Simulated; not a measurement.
# Ba2Mg4Li4Ge4Si, PBE: a self-consistent calculation at fixed positions

Program: an electronic-structure code (development build), plane waves with its own PAW datasets. The cell is a crystal's, with a point defect. It was generated, and needn't be a real material.

## Input

Lengths are in Å, energies in eV and positions fractional. Keys for the starting density, mixing and convergence are left out.

```yaml
crystal:
  lattice:
    - [6.986603, 4.035675, 0.000443]
    - [-2.328932, 4.035786, -0.002554]
    - [0.002866, -2.694443, 8.803642]
  atoms:
    - { symbol: Ba, position: [0.020686, 0.003651, 0.009042] }
    - { symbol: Ba, position: [0.498606, 0.453677, 0.996696] }
    - { symbol: Mg, position: [0.456183, 0.302436, 0.604819] }
    - { symbol: Mg, position: [0.930251, 0.798357, 0.606032] }
    - { symbol: Mg, position: [0.059757, 0.199474, 0.407486] }
    - { symbol: Mg, position: [0.573309, 0.702764, 0.408311] }
    - { symbol: Li, position: [0.203635, 0.645857, 0.284724] }
    - { symbol: Li, position: [0.704168, 0.16929, 0.292099] }
    - { symbol: Li, position: [0.290638, 0.855183, 0.71227] }
    - { symbol: Li, position: [0.804469, 0.367627, 0.723189] }
    - { symbol: Ge, position: [0.391129, 0.11865, 0.267041] }
    - { symbol: Ge, position: [0.883658, 0.601994, 0.266055] }
    - { symbol: Ge, position: [0.11362, 0.347823, 0.733066] }
    - { symbol: Ge, position: [0.646038, 0.868387, 0.725987] }
    - { symbol: Si, position: [0.184374, 0.837089, 0.515427] }
kpoints:
  mp_grid: { grid: [3, 4, 2], shift: [0.0, 0.5, 0.5] }
magnetization:
  spin_polarized: false
scf:
  occupations: { method: fermi_dirac }
  lower_state_search: "off"
hamiltonian:
  pseudopotentials: { kind: paw }
  xc: pbe
basis:
  ecutwfc: 420
```

## Result

- Free energy: -38230.7892 eV per cell, -2548.7193 eV per atom (its zero depends on the PAW datasets)
- Energy extrapolated to zero smearing: -38230.7104 eV per cell
- Valence electrons: 132
- k-points at the start of the run: 12
- Spin: not polarised

Electrons near each atom are the smooth valence density's integral over a sphere (radii in Å: Ba 1.40, Mg 1.40, Li 1.40, Ge 1.40, Si 1.40). The spheres may overlap, only waves up to 11 Å⁻¹ are summed, and the values aren't ionic charges.

| Atom | Electrons |
|---|---|
| Ba 1 | 7.36 |
| Ba 2 | 7.36 |
| Mg 3 | 8.85 |
| Mg 4 | 9.14 |
| Mg 5 | 9.11 |
| Mg 6 | 8.89 |
| Li 7 | 3.12 |
| Li 8 | 2.81 |
| Li 9 | 3.31 |
| Li 10 | 2.88 |
| Ge 11 | 12.84 |
| Ge 12 | 12.85 |
| Ge 13 | 12.87 |
| Ge 14 | 12.92 |
| Si 15 | 3.53 |

Long-wave Fourier components of the smooth valence density, as its integral over the cell times exp(-iG·r), in electrons:

| h k l | d, Å | Re | Im |
|---|---|---|---|
| 0 0 1 | 8.802 | -25.7 | 1.26 |
| 1 0 0 | 7.976 | 2.83 | 0.10 |
| 1 0 -1 | 6.412 | 0.74 | -2.00 |
| 1 0 1 | 5.511 | -2.31 | 1.05 |
| 0 1 -1 | 4.506 | -0.92 | -5.67 |
| 0 1 0 | 4.503 | 1.53 | -1.58 |
| 0 0 2 | 4.401 | -29.3 | -2.57 |
| 1 0 -2 | 4.126 | -1.92 | -3.57 |
| 1 1 -1 | 3.990 | 24.3 | 1.33 |
| 2 0 0 | 3.988 | 26.2 | -4.00 |
| 1 -1 0 | 3.987 | 20.5 | -4.51 |
| 1 -1 1 | 3.859 | -30.2 | 5.89 |
| 1 1 0 | 3.858 | -29.4 | -1.83 |
| 2 0 -1 | 3.858 | -31.4 | 6.16 |

This state isn't known to be the ground state.
